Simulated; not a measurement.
# La2Au2O4, PBE: a self-consistent calculation at fixed positions

Program: an electronic-structure code (development build), plane waves with its own PAW datasets. The cell is a known structure type with other elements put in, at an estimated volume. It was generated, and needn't be a real material.

## Input

Lengths are in Å, energies in eV and positions fractional. Keys for the starting density, mixing and convergence are left out.

```yaml
crystal:
  lattice:
    - [4.159509, 0.0, 0.0]
    - [2.079755, -6.071735, 0.0]
    - [0.0, 0.0, -6.070133]
  atoms:
    - { symbol: La, position: [0.312, 0.376, 0.75] }
    - { symbol: La, position: [0.688, 0.624, 0.25] }
    - { symbol: Au, position: [0.984, 0.032, 0.75] }
    - { symbol: Au, position: [0.016, 0.968, 0.25] }
    - { symbol: O, position: [0.118, 0.764, 0.0] }
    - { symbol: O, position: [0.882, 0.236, 0.5] }
    - { symbol: O, position: [0.882, 0.236, 0.0] }
    - { symbol: O, position: [0.118, 0.764, 0.5] }
kpoints:
  mp_grid: { grid: [5, 3, 3], shift: [0.5, 0.0, 0.5] }
magnetization:
  spin_polarized: false
scf:
  occupations: { method: fermi_dirac }
  lower_state_search: "off"
hamiltonian:
  pseudopotentials: { kind: paw }
  xc: pbe
basis:
  ecutwfc: 420
```

## Result

- Free energy: -41066.4788 eV per cell, -5133.3098 eV per atom (its zero depends on the PAW datasets)
- Energy extrapolated to zero smearing: -41066.3826 eV per cell
- Valence electrons: 84
- k-points at the start of the run: 16
- Spin: not polarised

Electrons near each atom are the smooth valence density's integral over a sphere (radii in Å: La 1.40, Au 1.40, O 0.95). The spheres may overlap, only waves up to 11 Å⁻¹ are summed, and the values aren't ionic charges.

| Atom | Electrons |
|---|---|
| La 1 | 8.16 |
| La 2 | 8.16 |
| Au 3 | 18.30 |
| Au 4 | 18.30 |
| O 5 | 5.64 |
| O 6 | 5.64 |
| O 7 | 5.64 |
| O 8 | 5.64 |

Long-wave Fourier components of the smooth valence density, as its integral over the cell times exp(-iG·r), in electrons:

| h k l | d, Å | Re | Im |
|---|---|---|---|
| 0 1 0 | 6.072 | 23.0 | 0.00 |
| 0 1 1 | 4.293 | 14.8 | 0.00 |
| 0 1 -1 | 4.293 | -14.8 | 0.00 |
| 1 1 0 | 3.935 | 38.8 | 0.00 |
| 1 0 0 | 3.935 | 38.8 | 0.00 |
| 1 1 1 | 3.302 | -6.10 | 0.00 |
| 1 1 -1 | 3.302 | 6.10 | 0.00 |
| 1 0 1 | 3.302 | 6.10 | 0.00 |
| 1 0 -1 | 3.302 | -6.10 | 0.00 |
| 0 2 0 | 3.036 | 3.86 | 0.00 |
| 0 0 2 | 3.035 | -13.9 | 0.00 |
| 1 2 0 | 2.901 | 17.7 | 0.00 |
| 1 -1 0 | 2.901 | 17.7 | 0.00 |
| 0 2 1 | 2.715 | 1.64 | 0.00 |

This state isn't known to be the ground state.
